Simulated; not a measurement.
# Mg2Sb2Sr, PBE: a self-consistent calculation at fixed positions

Program: an electronic-structure code (development build), plane waves with its own PAW datasets. The cell is strained, with displaced atoms. It was generated, and needn't be a real material.

## Input

Lengths are in Å, energies in eV and positions fractional. Keys for the starting density, mixing and convergence are left out.

```yaml
crystal:
  lattice:
    - [4.513833, -0.151886, -0.125073]
    - [-2.388453, 4.275473, 0.067452]
    - [-0.208366, 0.009456, 7.598354]
  atoms:
    - { symbol: Mg, position: [0.281568, 0.594607, 0.591459] }
    - { symbol: Mg, position: [0.629791, 0.348496, 0.406294] }
    - { symbol: Sb, position: [0.453095, 0.767756, 0.203245] }
    - { symbol: Sb, position: [0.608549, 0.317912, 0.697298] }
    - { symbol: Sr, position: [0.038236, 0.075237, 0.972221] }
kpoints:
  mp_grid: { grid: [5, 4, 3], shift: [0.0, 0.0, 0.0] }
magnetization:
  spin_polarized: false
scf:
  occupations: { method: fermi_dirac }
  lower_state_search: "off"
hamiltonian:
  pseudopotentials: { kind: paw }
  xc: pbe
basis:
  ecutwfc: 420
```

## Result

- Free energy: -20361.8331 eV per cell, -4072.3666 eV per atom (its zero depends on the PAW datasets)
- Energy extrapolated to zero smearing: -20361.8280 eV per cell
- Valence electrons: 60
- k-points at the start of the run: 31
- Spin: not polarised

Electrons near each atom are the smooth valence density's integral over a sphere (radii in Å: Mg 1.40, Sb 1.40, Sr 1.40). The spheres may overlap, only waves up to 11 Å⁻¹ are summed, and the values aren't ionic charges.

| Atom | Electrons |
|---|---|
| Mg 1 | 9.02 |
| Mg 2 | 9.26 |
| Sb 3 | 13.23 |
| Sb 4 | 13.51 |
| Sr 5 | 8.08 |

Long-wave Fourier components of the smooth valence density, as its integral over the cell times exp(-iG·r), in electrons:

| h k l | d, Å | Re | Im |
|---|---|---|---|
| 0 0 1 | 7.590 | -7.51 | 1.12 |
| 0 1 0 | 4.193 | -9.12 | -4.00 |
| 1 -1 0 | 4.078 | -5.77 | 0.39 |
| 1 0 0 | 3.863 | -19.8 | 0.31 |
| 0 0 2 | 3.795 | -5.53 | -10.4 |
| 0 1 -1 | 3.670 | 2.20 | 10.5 |
| 0 1 1 | 3.670 | 29.3 | -0.18 |
| 1 -1 -1 | 3.669 | -1.67 | 6.05 |
| 1 -1 1 | 3.520 | 18.6 | 9.01 |
| 1 0 -1 | 3.511 | 12.0 | -7.33 |
| 1 0 1 | 3.379 | 8.90 | 2.16 |
| 1 -1 -2 | 2.850 | -4.08 | -4.89 |
| 0 1 -2 | 2.814 | -7.56 | -7.81 |
| 0 1 2 | 2.813 | 10.8 | 1.22 |

This state isn't known to be the ground state.
